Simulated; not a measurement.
# CPOH3, r2SCAN: a self-consistent calculation at fixed positions

Program: an electronic-structure code (development build), plane waves with its own PAW datasets. The system is an isolated atom, molecule or cluster in a periodic box.

## Input

Lengths are in Å, energies in eV and positions fractional. Keys for the starting density, mixing and convergence are left out.

```yaml
crystal:
  lattice:
    - [9.616245, 0.0, 0.0]
    - [0.0, 10.691315, 0.0]
    - [0.0, 0.0, 9.634761]
  atoms:
    - { symbol: C, position: [0.601600971, 0.451608527, 0.519873841], spin: 1.0 }
    - { symbol: P, position: [0.493645448, 0.550559322, 0.403215011] }
    - { symbol: O, position: [0.41286815, 0.635548137, 0.53025118], spin: 1.0 }
    - { symbol: H, position: [0.550799283, 0.364451863, 0.53520317] }
    - { symbol: H, position: [0.610558026, 0.498100882, 0.613984548] }
    - { symbol: H, position: [0.389441974, 0.462971378, 0.386015452] }
kpoints:
  mp_grid: { grid: [1, 1, 1], shift: [0.0, 0.0, 0.0] }
magnetization:
  spin_polarized: true
scf:
  occupations: { method: fermi_dirac, width: 0.0646 }
hamiltonian:
  pseudopotentials: { kind: paw }
  xc: r2scan
basis:
  ecutwfc: 500
```

## Result

- Free energy: -1623.0119 eV per cell, -270.5020 eV per atom (its zero depends on the PAW datasets)
- Energy extrapolated to zero smearing: -1623.0119 eV per cell
- Valence electrons: 18
- k-points at the start of the run: 1
- Spin: collinear
- Total spin moment of the cell: about 2.0 μB

Electrons near each atom are the smooth valence density's integral over a sphere (radii in Å: C 1.06, P 1.39, O 0.95, H 0.66). The spheres may overlap, only waves up to 11 Å⁻¹ are summed, and the values aren't ionic charges. The spin moments are the program's own, from other spheres that don't overlap.

| Atom | Electrons | Spin moment, μB |
|---|---|---|
| C 1 | 4.19 | 0.17 |
| P 2 | 5.41 | 0.02 |
| O 3 | 5.50 | 0.59 |
| H 4 | 0.90 | 0.00 |
| H 5 | 0.93 | 0.00 |
| H 6 | 0.77 | 0.05 |

Long-wave Fourier components of the smooth valence density, as its integral over the cell times exp(-iG·r), in electrons:

| h k l | d, Å | Re | Im |
|---|---|---|---|
| 0 1 0 | 10.691 | -14.3 | 3.91 |
| 0 0 1 | 9.635 | -15.6 | -0.68 |
| 1 0 0 | 9.616 | -14.8 | -0.73 |
| 0 1 1 | 7.157 | 12.3 | -2.57 |
| 0 1 -1 | 7.157 | 12.3 | -4.34 |
| 1 1 0 | 7.150 | 14.9 | -3.50 |
| 1 -1 0 | 7.150 | 8.64 | 3.22 |
| 1 0 1 | 6.806 | 12.2 | 1.44 |
| 1 0 -1 | 6.806 | 13.3 | -0.09 |
| 1 1 1 | 5.742 | -12.4 | 2.80 |
| 1 1 -1 | 5.742 | -13.6 | 3.39 |
| 1 -1 1 | 5.742 | -6.30 | -4.34 |
| 1 -1 -1 | 5.742 | -7.84 | -1.27 |
| 0 2 0 | 5.346 | 6.30 | -4.39 |

This state isn't known to be the ground state.
